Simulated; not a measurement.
# N2CLi2, LC-ωPBE: a self-consistent calculation at fixed positions

Program: an electronic-structure code (development build), plane waves with its own PAW datasets. The cell is strained, with displaced atoms. It was generated, and needn't be a real material.

## Input

Lengths are in Å, energies in eV and positions fractional. Keys for the starting density, mixing and convergence are left out.

```yaml
crystal:
  lattice:
    - [0.061425, 3.652755, -0.000333]
    - [3.73348, 0.061425, 0.146594]
    - [1.725134, 1.857482, -4.294418]
  atoms:
    - { symbol: "N", position: [0.129, 0.129582, 0.699225] }
    - { symbol: "N", position: [0.858052, 0.838866, 0.29181] }
    - { symbol: C, position: [0.000125, 0.018301, 0.990618] }
    - { symbol: Li, position: [0.783972, 0.238509, 0.491344] }
    - { symbol: Li, position: [0.256665, 0.768374, 0.516215] }
kpoints:
  mp_grid: { grid: [3, 3, 3], shift: [0, 0, 0] }
magnetization:
  spin_polarized: false
scf:
  occupations: { method: gaussian, width: 0.186 }
hamiltonian:
  pseudopotentials: { kind: paw }
  xc: lc_wpbe
basis:
  ecutwfc: 420
```

## Result

The hybrid ran on the mesh above. Its free energy and density were then corrected to a 5×5×4 mesh, by adding the change that a PBE run showed between the two meshes.

- Free energy: -1432.9430 eV per cell, -286.5886 eV per atom (its zero depends on the PAW datasets)
- Valence electrons: 20
- k-points at the start of the run: 14
- Spin: not polarised

Electrons near each atom are the smooth valence density's integral over a sphere (radii in Å: N 1.02, C 1.06, Li 1.40). The spheres may overlap, only waves up to 11 Å⁻¹ are summed, and the values aren't ionic charges.

| Atom | Electrons |
|---|---|
| N 1 | 5.32 |
| N 2 | 5.18 |
| C 3 | 4.74 |
| Li 4 | 3.49 |
| Li 5 | 3.56 |

Long-wave Fourier components of the smooth valence density, as the integral over the cell of the density times exp(-iG·r), in electrons:

| h k l | d, Å | Re | Im |
|---|---|---|---|
| 0 0 1 | 4.357 | -4.19 | 0.16 |
| 0 1 0 | 3.526 | 7.63 | 0.21 |
| 1 0 1 | 3.370 | 6.34 | 0.45 |
| 1 0 0 | 3.365 | 7.72 | 0.16 |
| 0 1 1 | 3.331 | 6.02 | 0.50 |
| 1 1 1 | 2.651 | 4.45 | 1.55 |
| 1 -1 0 | 2.565 | 4.28 | 0.21 |
| 0 1 -1 | 2.383 | -3.77 | -0.64 |
| 1 1 0 | 2.322 | 3.69 | -0.82 |
| 1 0 2 | 2.276 | -3.83 | -0.27 |
| 1 0 -1 | 2.271 | -3.85 | -0.13 |
| 1 -1 1 | 2.266 | 2.80 | -0.11 |
| 1 1 2 | 2.212 | 2.55 | -0.93 |
| 0 1 2 | 2.208 | -2.52 | -0.74 |

This state isn't known to be the ground state.
